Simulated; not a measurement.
# Ge8Au8Y8, PBE: a self-consistent calculation at fixed positions

Program: an electronic-structure code (development build), plane waves with its own PAW datasets. The cell is strained, with displaced atoms. It was generated, and needn't be a real material.

## Input

Lengths are in Å, energies in eV and positions fractional. Keys for the starting density, mixing and convergence are left out.

```yaml
crystal:
  lattice:
    - [6.848758, 3.865892, -0.026824]
    - [-4.525921, 7.662643, -0.046567]
    - [-0.002934, -0.04625, 7.394233]
  atoms:
    - { symbol: Ge, position: [0.16606, 0.241884, 0.813614] }
    - { symbol: Ge, position: [0.161651, 0.748324, 0.821781] }
    - { symbol: Ge, position: [0.654099, 0.005795, 0.821821] }
    - { symbol: Ge, position: [0.658869, 0.49501, 0.830481] }
    - { symbol: Ge, position: [0.332285, 0.503779, 0.323325] }
    - { symbol: Ge, position: [0.332885, 0.988892, 0.317137] }
    - { symbol: Ge, position: [0.839612, 0.248296, 0.320994] }
    - { symbol: Ge, position: [0.842646, 0.744679, 0.329776] }
    - { symbol: Au, position: [0.156765, 0.254552, 0.253446] }
    - { symbol: Au, position: [0.170845, 0.748025, 0.241184] }
    - { symbol: Au, position: [0.658763, 0.99968, 0.232892] }
    - { symbol: Au, position: [0.667237, 0.502634, 0.251791] }
    - { symbol: Au, position: [0.334008, 0.516279, 0.750817] }
    - { symbol: Au, position: [0.32283, 0.996098, 0.734575] }
    - { symbol: Au, position: [0.837748, 0.240254, 0.749979] }
    - { symbol: Au, position: [0.83357, 0.756909, 0.751595] }
    - { symbol: "Y", position: [0.003402, 0.000162, 0.03533] }
    - { symbol: "Y", position: [0.004436, 0.506294, 0.037885] }
    - { symbol: "Y", position: [0.506691, 0.761038, 0.037859] }
    - { symbol: "Y", position: [0.503151, 0.255896, 0.036358] }
    - { symbol: "Y", position: [0.995133, 0.990593, 0.533009] }
    - { symbol: "Y", position: [0.989537, 0.501874, 0.529118] }
    - { symbol: "Y", position: [0.492719, 0.742064, 0.528007] }
    - { symbol: "Y", position: [0.498299, 0.259478, 0.530836] }
kpoints:
  mp_grid: { grid: [3, 2, 3], shift: [0.5, 0.0, 0.5] }
magnetization:
  spin_polarized: false
scf:
  occupations: { method: fermi_dirac }
  lower_state_search: "off"
hamiltonian:
  pseudopotentials: { kind: paw }
  xc: pbe
basis:
  ecutwfc: 420
```

## Result

- Free energy: -170363.6167 eV per cell, -7098.4840 eV per atom (its zero depends on the PAW datasets)
- Energy extrapolated to zero smearing: -170363.5254 eV per cell
- Valence electrons: 352
- k-points at the start of the run: 10
- Spin: not polarised

Electrons near each atom are the smooth valence density's integral over a sphere (radii in Å: Ge 1.40, Au 1.40, Y 1.40). The spheres may overlap, only waves up to 11 Å⁻¹ are summed, and the values aren't ionic charges.

| Atom | Electrons |
|---|---|
| Ge 1 | 12.96 |
| Ge 2 | 13.07 |
| Ge 3 | 13.01 |
| Ge 4 | 12.96 |
| Ge 5 | 13.04 |
| Ge 6 | 13.01 |
| Ge 7 | 13.02 |
| Ge 8 | 13.03 |
| Au 9 | 17.96 |
| Au 10 | 18.05 |
| Au 11 | 17.96 |
| Au 12 | 17.98 |
| Au 13 | 17.98 |
| Au 14 | 17.99 |
| Au 15 | 17.97 |
| Au 16 | 17.96 |
| Y 17 | 8.84 |
| Y 18 | 8.85 |
| Y 19 | 8.88 |
| Y 20 | 8.84 |
| Y 21 | 8.86 |
| Y 22 | 8.83 |
| Y 23 | 8.85 |
| Y 24 | 8.80 |

Long-wave Fourier components of the smooth valence density, as the integral over the cell of the density times exp(-iG·r), in electrons:

| h k l | d, Å | Re | Im |
|---|---|---|---|
| 0 1 0 | 8.897 | 0.67 | 4.03 |
| 1 0 0 | 7.863 | 1.41 | -1.72 |
| 0 0 1 | 7.394 | 0.25 | -1.35 |
| 1 -1 0 | 5.950 | -2.66 | 1.41 |
| 1 1 0 | 5.835 | 5.06 | -1.53 |
| 0 1 -1 | 5.716 | 1.66 | -3.27 |
| 0 1 1 | 5.657 | 1.85 | 3.58 |
| 1 0 -1 | 5.405 | -2.35 | 2.21 |
| 1 0 1 | 5.368 | -1.14 | 2.77 |
| 1 -1 1 | 4.639 | -1.82 | 4.56 |
| 1 -1 -1 | 4.632 | -2.82 | -1.88 |
| 1 1 -1 | 4.608 | 2.10 | -0.26 |
| 1 1 1 | 4.554 | -1.96 | 6.62 |
| 0 2 0 | 4.449 | -0.13 | -2.47 |

This state isn't known to be the ground state.
